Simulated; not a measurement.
# LiSi2Au, r2SCAN: a self-consistent calculation at fixed positions

Program: an electronic-structure code (development build), plane waves with its own PAW datasets. The cell is a known structure type with other elements put in, then strained and with its atoms displaced. It was generated, and needn't be a real material.

## Input

Lengths are in Å, energies in eV and positions fractional. Keys for the starting density, mixing and convergence are left out.

```yaml
crystal:
  lattice:
    - [-0.002127, 3.067769, 3.077923]
    - [3.131888, -0.008976, 3.084772]
    - [3.126973, 3.069703, -0.004061]
  atoms:
    - { symbol: Li, position: [0.026549, 0.99516, 0.022683] }
    - { symbol: Si, position: [0.211164, 0.255183, 0.245539] }
    - { symbol: Si, position: [0.73235, 0.79354, 0.804532] }
    - { symbol: Au, position: [0.514289, 0.526421, 0.456882] }
kpoints:
  mp_grid: { grid: [5, 5, 5], shift: [0.0, 0.5, 0.0] }
magnetization:
  spin_polarized: false
scf:
  occupations: { method: gaussian, width: 0.1545 }
  lower_state_search: "off"
hamiltonian:
  pseudopotentials: { kind: paw }
  xc: r2scan
basis:
  ecutwfc: 500
```

## Result

- Free energy: -14645.4681 eV per cell, -3661.3670 eV per atom (its zero depends on the PAW datasets)
- Energy extrapolated to zero smearing: -14645.4616 eV per cell
- Valence electrons: 30
- k-points at the start of the run: 63
- Spin: not polarised

Electrons near each atom are the smooth valence density's integral over a sphere (radii in Å: Li 1.40, Si 1.40, Au 1.40). The spheres may overlap, only waves up to 11 Å⁻¹ are summed, and the values aren't ionic charges.

| Atom | Electrons |
|---|---|
| Li 1 | 3.05 |
| Si 2 | 3.31 |
| Si 3 | 3.40 |
| Au 4 | 18.13 |

Long-wave Fourier components of the smooth valence density, as its integral over the cell times exp(-iG·r), in electrons:

| h k l | d, Å | Re | Im |
|---|---|---|---|
| 0 1 0 | 3.582 | -10.8 | 2.24 |
| 0 0 1 | 3.575 | -10.3 | -3.96 |
| 1 0 0 | 3.572 | -11.1 | 0.89 |
| 1 1 1 | 3.568 | -12.5 | -0.62 |
| 0 1 1 | 3.131 | 11.8 | 1.78 |
| 1 1 0 | 3.083 | 11.2 | -3.37 |
| 1 0 1 | 3.073 | 11.3 | 1.52 |
| 1 2 1 | 2.198 | 9.82 | -1.67 |
| 1 0 -1 | 2.196 | 9.46 | -2.87 |
| 1 -1 0 | 2.196 | 9.98 | 0.41 |
| 1 1 2 | 2.191 | 9.38 | 1.63 |
| 0 1 -1 | 2.180 | 9.13 | -3.19 |
| 2 1 1 | 2.173 | 9.59 | -1.24 |
| 0 2 1 | 1.884 | -4.77 | 0.18 |

This state isn't known to be the ground state.
